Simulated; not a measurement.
# FK2, a composed functional: a self-consistent calculation at fixed positions

Program: an electronic-structure code (development build), plane waves with its own PAW datasets. The cell is a known structure type with other elements put in, then strained and with its atoms displaced. It was generated, and needn't be a real material.

## Input

Lengths are in Å, energies in eV and positions fractional. Keys for the starting density, mixing and convergence are left out.

```yaml
crystal:
  lattice:
    - [-0.02646, 3.812549, 3.806539]
    - [3.773545, -0.00352, 3.783599]
    - [3.790635, 3.806699, -0.02061]
  atoms:
    - { symbol: F, position: [0.989206, 0.015238, 0.9961] }
    - { symbol: K, position: [0.26408, 0.249143, 0.241783] }
    - { symbol: K, position: [0.761497, 0.758886, 0.735466] }
kpoints:
  mp_grid: { grid: [2, 3, 2], shift: [0, 0, 0] }
magnetization:
  spin_polarized: false
scf:
  occupations: { method: fermi_dirac }
hamiltonian:
  pseudopotentials: { kind: paw }
  xc:
    exchange: pbe
    correlation: pbe
    exx: { coeff: 0.212, omega: 0.339 }
basis:
  ecutwfc: 420
```

## Result

The hybrid ran on the mesh above. Its free energy and density were then corrected to a 4×4×4 mesh, by adding the change that a PBE run showed between the two meshes.

- Free energy: -3886.4743 eV per cell, -1295.4914 eV per atom (its zero depends on the PAW datasets)
- Valence electrons: 25
- k-points at the start of the run: 8
- Spin: not polarised

Electrons near each atom are the smooth valence density's integral over a sphere (radii in Å: F 0.96, K 1.40). The spheres may overlap, only waves up to 11 Å⁻¹ are summed, and the values aren't ionic charges.

| Atom | Electrons |
|---|---|
| F 1 | 6.65 |
| K 2 | 7.80 |
| K 3 | 7.80 |

Long-wave Fourier components of the smooth valence density, as its integral over the cell times exp(-iG·r), in electrons:

| h k l | d, Å | Re | Im |
|---|---|---|---|
| 1 0 0 | 4.414 | 6.36 | 0.45 |
| 0 0 1 | 4.405 | 6.21 | 0.14 |
| 0 1 0 | 4.378 | 6.83 | -0.63 |
| 1 1 1 | 4.373 | 6.43 | -0.02 |
| 1 0 1 | 3.811 | -5.71 | 0.69 |
| 1 1 0 | 3.805 | -5.62 | 1.09 |
| 0 1 1 | 3.795 | -5.67 | -1.00 |
| 1 0 -1 | 2.703 | 14.3 | -1.15 |
| 2 1 1 | 2.694 | 14.2 | -0.70 |
| 1 -1 0 | 2.693 | 14.2 | 0.35 |
| 0 1 -1 | 2.692 | 14.2 | -1.50 |
| 1 1 2 | 2.686 | 14.3 | 0.45 |
| 1 2 1 | 2.672 | 14.2 | -1.05 |
| 2 1 0 | 2.303 | 4.44 | 0.20 |

This state isn't known to be the ground state.
